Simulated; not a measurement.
# Bi2CO5, PBE: a self-consistent calculation at fixed positions

Program: an electronic-structure code (development build), plane waves with its own PAW datasets. The cell is strained, with displaced atoms. It was generated, and needn't be a real material.

## Input

Lengths are in Å, energies in eV and positions fractional. Keys for the starting density, mixing and convergence are left out.

```yaml
crystal:
  lattice:
    - [0.005828, 3.878933, 0.001332]
    - [3.875794, 0.005832, -0.007587]
    - [1.954233, 1.940024, -6.871562]
  atoms:
    - { symbol: Bi, position: [0.001486, 0.998201, 0.993216] }
    - { symbol: Bi, position: [0.677448, 0.70081, 0.613925] }
    - { symbol: C, position: [0.354762, 0.327256, 0.322859] }
    - { symbol: O, position: [0.631634, 0.115774, 0.789017] }
    - { symbol: O, position: [0.105398, 0.596766, 0.804278] }
    - { symbol: O, position: [0.594463, 0.325316, 0.390676] }
    - { symbol: O, position: [0.008679, 0.301099, 0.39151] }
    - { symbol: O, position: [0.449559, 0.423919, 0.11694] }
kpoints:
  mp_grid: { grid: [5, 5, 3], shift: [0.0, 0.0, 0.0] }
magnetization:
  spin_polarized: false
scf:
  occupations: { method: fermi_dirac, width: 0.0812 }
  lower_state_search: "off"
hamiltonian:
  pseudopotentials: { kind: paw }
  xc: pbe
basis:
  ecutwfc: 420
```

## Result

- Free energy: -27873.9651 eV per cell, -3484.2456 eV per atom (its zero depends on the PAW datasets)
- Energy extrapolated to zero smearing: -27873.9526 eV per cell
- Valence electrons: 64
- k-points at the start of the run: 38
- Spin: not polarised

Electrons near each atom are the smooth valence density's integral over a sphere (radii in Å: Bi 1.40, C 1.06, O 0.95). The spheres may overlap, only waves up to 11 Å⁻¹ are summed, and the values aren't ionic charges.

| Atom | Electrons |
|---|---|
| Bi 1 | 12.54 |
| Bi 2 | 12.66 |
| C 3 | 6.11 |
| O 4 | 5.65 |
| O 5 | 5.64 |
| O 6 | 6.25 |
| O 7 | 6.03 |
| O 8 | 5.76 |

Long-wave Fourier components of the smooth valence density, as the integral over the cell of the density times exp(-iG·r), in electrons:

| h k l | d, Å | Re | Im |
|---|---|---|---|
| 0 0 1 | 6.868 | 0.36 | 5.81 |
| 0 1 1 | 3.734 | -3.40 | 4.60 |
| 1 0 0 | 3.734 | 0.45 | 8.02 |
| 1 0 1 | 3.732 | 2.03 | -6.78 |
| 0 1 0 | 3.726 | -3.29 | -5.09 |
| 0 0 2 | 3.434 | 3.16 | 3.65 |
| 0 1 2 | 2.964 | 21.2 | 3.06 |
| 1 0 -1 | 2.961 | 13.6 | -9.40 |
| 1 0 2 | 2.959 | 12.4 | 10.1 |
| 0 1 -1 | 2.953 | 21.6 | -3.96 |
| 1 1 1 | 2.746 | 9.15 | 2.09 |
| 1 -1 0 | 2.738 | 10.2 | 0.43 |
| 1 1 2 | 2.552 | 2.36 | -5.07 |
| 1 1 0 | 2.548 | 4.58 | 5.95 |

This state isn't known to be the ground state.
